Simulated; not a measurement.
# Ca5Tl5, r2SCAN: a self-consistent calculation at fixed positions

Program: an electronic-structure code (development build), plane waves with its own PAW datasets. The cell is a slab in vacuum. It was generated, and needn't be a real material.

## Input

Lengths are in Å, energies in eV and positions fractional. Keys for the starting density, mixing and convergence are left out.

```yaml
crystal:
  lattice:
    - [3.785995, 0.0, 0.0]
    - [0.29578, 5.352526, 0.0]
    - [0.0, 0.0, 25.118769]
  atoms:
    - { symbol: Ca, position: [0.024281, 0.745348, 0.044825] }
    - { symbol: Ca, position: [0.092191, 0.208277, 0.158609] }
    - { symbol: Ca, position: [0.120124, 0.668525, 0.257883] }
    - { symbol: Ca, position: [0.081827, 0.184647, 0.355668] }
    - { symbol: Ca, position: [0.128544, 0.706738, 0.468869] }
    - { symbol: Tl, position: [0.491286, 0.24775, 0.048992] }
    - { symbol: Tl, position: [0.517582, 0.691301, 0.159814] }
    - { symbol: Tl, position: [0.508399, 0.213554, 0.249662] }
    - { symbol: Tl, position: [0.591802, 0.701237, 0.357237] }
    - { symbol: Tl, position: [0.567878, 0.214829, 0.466248] }
kpoints:
  mp_grid: { grid: [5, 4, 1], shift: [0.5, 0.0, 0.0] }
magnetization:
  spin_polarized: false
scf:
  occupations: { method: fermi_dirac }
  lower_state_search: "off"
hamiltonian:
  pseudopotentials: { kind: paw }
  xc: r2scan
basis:
  ecutwfc: 500
```

## Result

- Free energy: -66403.6491 eV per cell, -6640.3649 eV per atom (its zero depends on the PAW datasets)
- Energy extrapolated to zero smearing: -66403.5373 eV per cell
- Valence electrons: 115
- k-points at the start of the run: 11
- Spin: not polarised

Electrons near each atom are the smooth valence density's integral over a sphere (radii in Å: Ca 1.40, Tl 1.40). The spheres may overlap, only waves up to 11 Å⁻¹ are summed, and the values aren't ionic charges.

| Atom | Electrons |
|---|---|
| Ca 1 | 8.36 |
| Ca 2 | 8.52 |
| Ca 3 | 8.56 |
| Ca 4 | 8.43 |
| Ca 5 | 8.37 |
| Tl 6 | 11.34 |
| Tl 7 | 11.41 |
| Tl 8 | 11.50 |
| Tl 9 | 11.40 |
| Tl 10 | 11.34 |

Long-wave Fourier components of the smooth valence density, as its integral over the cell times exp(-iG·r), in electrons:

| h k l | d, Å | Re | Im |
|---|---|---|---|
| 0 0 1 | 25.119 | -2.82 | -71.0 |
| 0 0 2 | 12.559 | 2.17 | -1.21 |
| 0 0 3 | 8.373 | -4.43 | -19.3 |
| 0 0 4 | 6.280 | 9.67 | 0.76 |
| 0 1 0 | 5.353 | -3.15 | -3.90 |
| 0 1 1 | 5.235 | -1.92 | 1.97 |
| 0 1 -1 | 5.235 | 0.00 | -3.81 |
| 0 0 5 | 5.024 | -0.69 | -16.2 |
| 0 1 2 | 4.924 | 0.13 | -1.22 |
| 0 1 -2 | 4.924 | 4.22 | -3.69 |
| 0 1 3 | 4.510 | 1.62 | 0.74 |
| 0 1 -3 | 4.510 | 0.18 | 3.18 |
| 0 0 6 | 4.186 | 12.0 | -6.59 |
| 0 1 4 | 4.074 | -0.24 | -7.91 |

This state isn't known to be the ground state.
